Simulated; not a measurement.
# Cl6K2Mn, a composed functional: a self-consistent calculation at fixed positions

Program: an electronic-structure code (development build), plane waves with its own PAW datasets. The cell matches entry 4344121 of the Crystallography Open Database, at 1.038 times its volume per atom.

## Input

Lengths are in Å, energies in eV and positions fractional. Keys for the starting density, mixing and convergence are left out.

```yaml
crystal:
  lattice:
    - [0.0, 4.882626, 4.882626]
    - [4.882626, 0.0, 4.882626]
    - [4.882626, 4.882626, 0.0]
  atoms:
    - { symbol: Cl, position: [0.764, 0.236, 0.236] }
    - { symbol: Cl, position: [0.236, 0.764, 0.236] }
    - { symbol: Cl, position: [0.236, 0.764, 0.764] }
    - { symbol: Cl, position: [0.764, 0.236, 0.764] }
    - { symbol: Cl, position: [0.236, 0.236, 0.764] }
    - { symbol: Cl, position: [0.764, 0.764, 0.236] }
    - { symbol: K, position: [0.25, 0.25, 0.25] }
    - { symbol: K, position: [0.75, 0.75, 0.75] }
    - { symbol: Mn, position: [0.0, 0.0, 0.0] }
kpoints:
  mp_grid: { grid: [3, 3, 3], shift: [0.0, 0.0, 0.0] }
magnetization:
  spin_polarized: false
scf:
  occupations: { method: fermi_dirac, width: 0.0514 }
  lower_state_search: "off"
hamiltonian:
  pseudopotentials: { kind: paw }
  xc: { exchange: pbe, correlation: pbe }
basis:
  ecutwfc: 420
```

## Result

- Free energy: -13462.4529 eV per cell, -1495.8281 eV per atom (its zero depends on the PAW datasets)
- Energy extrapolated to zero smearing: -13462.3830 eV per cell
- Valence electrons: 75
- k-points at the start of the run: 4
- Spin: not polarised

Electrons near each atom are the smooth valence density's integral over a sphere (radii in Å: Cl 1.28, K 1.40, Mn 1.40). The spheres may overlap, only waves up to 11 Å⁻¹ are summed, and the values aren't ionic charges.

| Atom | Electrons |
|---|---|
| Cl 1 | 6.19 |
| Cl 2 | 6.19 |
| Cl 3 | 6.19 |
| Cl 4 | 6.19 |
| Cl 5 | 6.19 |
| Cl 6 | 6.19 |
| K 7 | 7.79 |
| K 8 | 7.79 |
| Mn 9 | 14.67 |

Long-wave Fourier components of the smooth valence density, as its integral over the cell times exp(-iG·r), in electrons:

| h k l | d, Å | Re | Im |
|---|---|---|---|
| 0 0 1 | 5.638 | 16.2 | 0.00 |
| 0 1 0 | 5.638 | 16.2 | 0.00 |
| 1 0 0 | 5.638 | 16.2 | 0.00 |
| 1 1 1 | 5.638 | 16.2 | 0.00 |
| 0 1 1 | 4.883 | 9.92 | 0.00 |
| 1 0 1 | 4.883 | 9.92 | 0.00 |
| 1 1 0 | 4.883 | 9.92 | 0.00 |
| 0 1 -1 | 3.453 | 14.2 | 0.00 |
| 1 0 -1 | 3.453 | 14.2 | 0.00 |
| 1 1 2 | 3.453 | 14.2 | 0.00 |
| 1 2 1 | 3.453 | 14.2 | 0.00 |
| 1 -1 0 | 3.453 | 14.2 | 0.00 |
| 2 1 1 | 3.453 | 14.2 | 0.00 |
| 0 1 2 | 2.944 | 9.54 | 0.00 |

This state isn't known to be the ground state.
